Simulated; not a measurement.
# Fe2K2S4, r2SCAN: a self-consistent calculation at fixed positions

Program: an electronic-structure code (development build), plane waves with its own PAW datasets. The cell is a known structure type with other elements put in, then strained and with its atoms displaced. It was generated, and needn't be a real material.

## Input

Lengths are in Å, energies in eV and positions fractional. Keys for the starting density, mixing and convergence are left out.

```yaml
crystal:
  lattice:
    - [3.623216, 5.7248, 0.152455]
    - [3.54319, -5.675286, 0.008144]
    - [1.934691, -0.048356, -4.976786]
  atoms:
    - { symbol: Fe, position: [0.008792, 0.000384, 0.74531], spin: 4.0 }
    - { symbol: Fe, position: [0.998165, 0.002853, 0.247381], spin: -4.0 }
    - { symbol: K, position: [0.35098, 0.646109, 0.747654] }
    - { symbol: K, position: [0.660579, 0.349849, 0.263532] }
    - { symbol: S, position: [0.303963, 0.099517, 0.906845] }
    - { symbol: S, position: [0.920353, 0.68411, 0.598783] }
    - { symbol: S, position: [0.719655, 0.933425, 0.061462] }
    - { symbol: S, position: [0.074516, 0.300376, 0.447422] }
kpoints:
  mp_grid: { grid: [3, 3, 4], shift: [0.5, 0.5, 0.0] }
magnetization:
  spin_polarized: true
scf:
  occupations: { method: gaussian, width: 0.0346 }
hamiltonian:
  pseudopotentials: { kind: paw }
  xc: r2scan
basis:
  ecutwfc: 500
```

## Result

- Free energy: -15687.9394 eV per cell, -1960.9924 eV per atom (its zero depends on the PAW datasets)
- Energy extrapolated to zero smearing: -15687.9394 eV per cell
- Valence electrons: 74
- k-points at the start of the run: 19
- Spin: collinear
- Total spin moment of the cell: about 0.0 μB

Electrons near each atom are the smooth valence density's integral over a sphere (radii in Å: Fe 1.40, K 1.40, S 1.32). The spheres may overlap, only waves up to 11 Å⁻¹ are summed, and the values aren't ionic charges. The spin moments are the program's own, from other spheres that don't overlap.

| Atom | Electrons | Spin moment, μB |
|---|---|---|
| Fe 1 | 16.07 | 3.10 |
| Fe 2 | 15.68 | -3.26 |
| K 3 | 7.81 | 0.00 |
| K 4 | 7.80 | 0.01 |
| S 5 | 5.42 | 0.01 |
| S 6 | 5.36 | 0.01 |
| S 7 | 5.47 | -0.01 |
| S 8 | 5.44 | 0.04 |

Long-wave Fourier components of the smooth valence density, as its integral over the cell times exp(-iG·r), in electrons:

| h k l | d, Å | Re | Im |
|---|---|---|---|
| 1 0 0 | 5.855 | 26.5 | 0.01 |
| 0 1 0 | 5.745 | 24.7 | -1.44 |
| 1 -1 0 | 5.698 | 27.4 | -0.10 |
| 0 0 1 | 5.018 | -0.87 | 2.03 |
| 0 1 1 | 4.520 | -2.93 | 0.27 |
| 1 0 1 | 4.493 | 5.32 | 0.34 |
| 1 -1 -1 | 3.813 | 4.57 | -0.48 |
| 1 -1 1 | 3.721 | -2.83 | 1.15 |
| 1 1 1 | 3.382 | -0.12 | 0.02 |
| 1 1 0 | 3.368 | 26.0 | -0.56 |
| 1 0 -1 | 3.366 | -17.7 | 0.21 |
| 2 -1 0 | 3.340 | 31.6 | -1.46 |
| 0 1 -1 | 3.313 | 16.9 | 0.65 |
| 1 -2 0 | 3.279 | 32.2 | 0.41 |

This state isn't known to be the ground state.
